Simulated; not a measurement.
# V4O6, r2SCAN: a self-consistent calculation at fixed positions

Program: an electronic-structure code (development build), plane waves with its own PAW datasets. The cell is strained, with displaced atoms. It was generated, and needn't be a real material.

## Input

Lengths are in Å, energies in eV and positions fractional. Keys for the starting density, mixing and convergence are left out.

```yaml
crystal:
  lattice:
    - [5.37014568, 0.0001806, 2.197e-05]
    - [3.17027259, 4.33490156, -3.068e-05]
    - [3.1701974, 1.60912558, 4.02541534]
  atoms:
    - { symbol: V, position: [0.09688428, 0.10833344, 0.09212431], spin: 2.0 }
    - { symbol: V, position: [0.39702887, 0.39900632, 0.40646206], spin: 2.0 }
    - { symbol: V, position: [0.91067488, 0.89977187, 0.89620726], spin: 2.0 }
    - { symbol: V, position: [0.60452578, 0.60376664, 0.58638688], spin: 2.0 }
    - { symbol: O, position: [0.7102214, 0.8017012, 0.24044682] }
    - { symbol: O, position: [0.25345263, 0.70060354, 0.79349926] }
    - { symbol: O, position: [0.80608765, 0.24536741, 0.70628454] }
    - { symbol: O, position: [0.30424644, 0.20077503, 0.74841591] }
    - { symbol: O, position: [0.75425392, 0.2946366, 0.1977885] }
    - { symbol: O, position: [0.19554785, 0.7593121, 0.30117295] }
kpoints:
  mp_grid: { grid: [5, 5, 5], shift: [0.5, 0.5, 0.5] }
magnetization:
  spin_polarized: true
scf:
  occupations: { method: fermi_dirac }
hamiltonian:
  pseudopotentials: { kind: paw }
  xc: r2scan
basis:
  ecutwfc: 500
```

## Result

- Free energy: -15046.9032 eV per cell, -1504.6903 eV per atom (its zero depends on the PAW datasets)
- Energy extrapolated to zero smearing: -15046.8333 eV per cell
- Valence electrons: 88
- k-points at the start of the run: 63
- Spin: collinear
- Total spin moment of the cell: about 0.0 μB

Electrons near each atom are the smooth valence density's integral over a sphere (radii in Å: V 1.40, O 0.95). The spheres may overlap, only waves up to 11 Å⁻¹ are summed, and the values aren't ionic charges. The spin moments are the program's own, from other spheres that don't overlap.

| Atom | Electrons | Spin moment, μB |
|---|---|---|
| V 1 | 18.52 | -0.27 |
| V 2 | 17.99 | -0.33 |
| V 3 | 18.66 | 0.27 |
| V 4 | 18.03 | 0.34 |
| O 5 | 6.83 | -0.03 |
| O 6 | 6.78 | -0.03 |
| O 7 | 6.71 | -0.03 |
| O 8 | 6.86 | 0.03 |
| O 9 | 6.76 | 0.03 |
| O 10 | 6.63 | 0.03 |

Long-wave Fourier components of the smooth valence density, as the integral over the cell of the density times exp(-iG·r), in electrons:

| h k l | d, Å | Re | Im |
|---|---|---|---|
| 1 1 1 | 4.579 | 0.14 | 0.13 |
| 0 0 1 | 4.025 | -0.28 | 0.37 |
| 0 1 0 | 4.025 | 0.51 | -0.33 |
| 1 0 0 | 4.025 | 1.30 | -0.20 |
| 1 1 0 | 3.589 | 20.3 | -0.12 |
| 0 1 1 | 3.589 | 21.2 | -0.36 |
| 1 0 1 | 3.589 | 22.3 | 0.41 |
| 1 1 2 | 2.661 | -31.0 | -0.33 |
| 1 2 1 | 2.661 | -32.1 | -0.07 |
| 2 1 1 | 2.661 | -31.4 | 1.20 |
| 0 1 -1 | 2.431 | 20.4 | -1.16 |
| 1 0 -1 | 2.431 | 20.1 | -0.17 |
| 1 -1 0 | 2.430 | 20.6 | 0.05 |
| 1 2 2 | 2.301 | -0.45 | 0.53 |

This state isn't known to be the ground state.
